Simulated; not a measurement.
# Pr4Fe2InGe4, r2SCAN: a self-consistent calculation at fixed positions

Program: an electronic-structure code (development build), plane waves with its own PAW datasets. The cell is a known structure type with other elements put in, at an estimated volume. It was generated, and needn't be a real material.

## Input

Lengths are in Å, energies in eV and positions fractional. Keys for the starting density, mixing and convergence are left out.

```yaml
crystal:
  lattice:
    - [0.0, 4.377707, 0.0]
    - [8.092491, -2.188854, 0.0]
    - [2.146094, 0.0, -6.991189]
  atoms:
    - { symbol: Pr, position: [0.34754, 0.69508, 0.93785] }
    - { symbol: Pr, position: [0.65246, 0.30492, 0.06215] }
    - { symbol: Pr, position: [0.58823, 0.17646, 0.62154] }
    - { symbol: Pr, position: [0.41177, 0.82354, 0.37846] }
    - { symbol: Fe, position: [0.21763, 0.43526, 0.37238] }
    - { symbol: Fe, position: [0.78237, 0.56474, 0.62762] }
    - { symbol: In, position: [0.0, 0.0, 0.0] }
    - { symbol: Ge, position: [0.0659, 0.1318, 0.34579] }
    - { symbol: Ge, position: [0.9341, 0.8682, 0.65421] }
    - { symbol: Ge, position: [0.20913, 0.41826, 0.72435] }
    - { symbol: Ge, position: [0.79087, 0.58174, 0.27565] }
kpoints:
  mp_grid: { grid: [4, 3, 3], shift: [0.5, 0.0, 0.5] }
magnetization:
  spin_polarized: false
scf:
  occupations: { method: methfessel_paxton, width: 0.1019 }
  lower_state_search: standard
hamiltonian:
  pseudopotentials: { kind: paw }
  xc: r2scan
basis:
  ecutwfc: 500
```

## Result

- Free energy: -59589.7613 eV per cell, -5417.2510 eV per atom (its zero depends on the PAW datasets)
- Energy extrapolated to zero smearing: -59589.7582 eV per cell
- Valence electrons: 153
- k-points at the start of the run: 18
- Spin: not polarised

Electrons near each atom are the smooth valence density's integral over a sphere (radii in Å: Pr 1.40, Fe 1.40, In 1.40, Ge 1.40). The spheres may overlap, only waves up to 11 Å⁻¹ are summed, and the values aren't ionic charges.

| Atom | Electrons |
|---|---|
| Pr 1 | 10.39 |
| Pr 2 | 10.39 |
| Pr 3 | 10.40 |
| Pr 4 | 10.40 |
| Fe 5 | 15.64 |
| Fe 6 | 15.64 |
| In 7 | 11.48 |
| Ge 8 | 13.08 |
| Ge 9 | 13.08 |
| Ge 10 | 13.07 |
| Ge 11 | 13.07 |

Long-wave Fourier components of the smooth valence density, as its integral over the cell times exp(-iG·r), in electrons:

| h k l | d, Å | Re | Im |
|---|---|---|---|
| 0 1 0 | 7.736 | -18.8 | 0.00 |
| 0 0 1 | 6.991 | -23.7 | 0.00 |
| 0 1 1 | 6.164 | 4.60 | 0.00 |
| 0 1 -1 | 4.563 | 17.1 | 0.00 |
| 1 0 0 | 4.212 | 18.5 | 0.00 |
| 1 -1 0 | 4.212 | 18.5 | 0.00 |
| 0 2 1 | 3.905 | -19.4 | 0.00 |
| 0 2 0 | 3.868 | 15.9 | 0.00 |
| 1 0 1 | 3.743 | -10.9 | 0.00 |
| 1 -1 -1 | 3.743 | -10.9 | 0.00 |
| 0 1 2 | 3.607 | 18.7 | 0.00 |
| 0 0 2 | 3.496 | -9.67 | 0.00 |
| 1 0 -1 | 3.487 | -0.42 | 0.00 |
| 1 -1 1 | 3.487 | -0.42 | 0.00 |

This state isn't known to be the ground state.
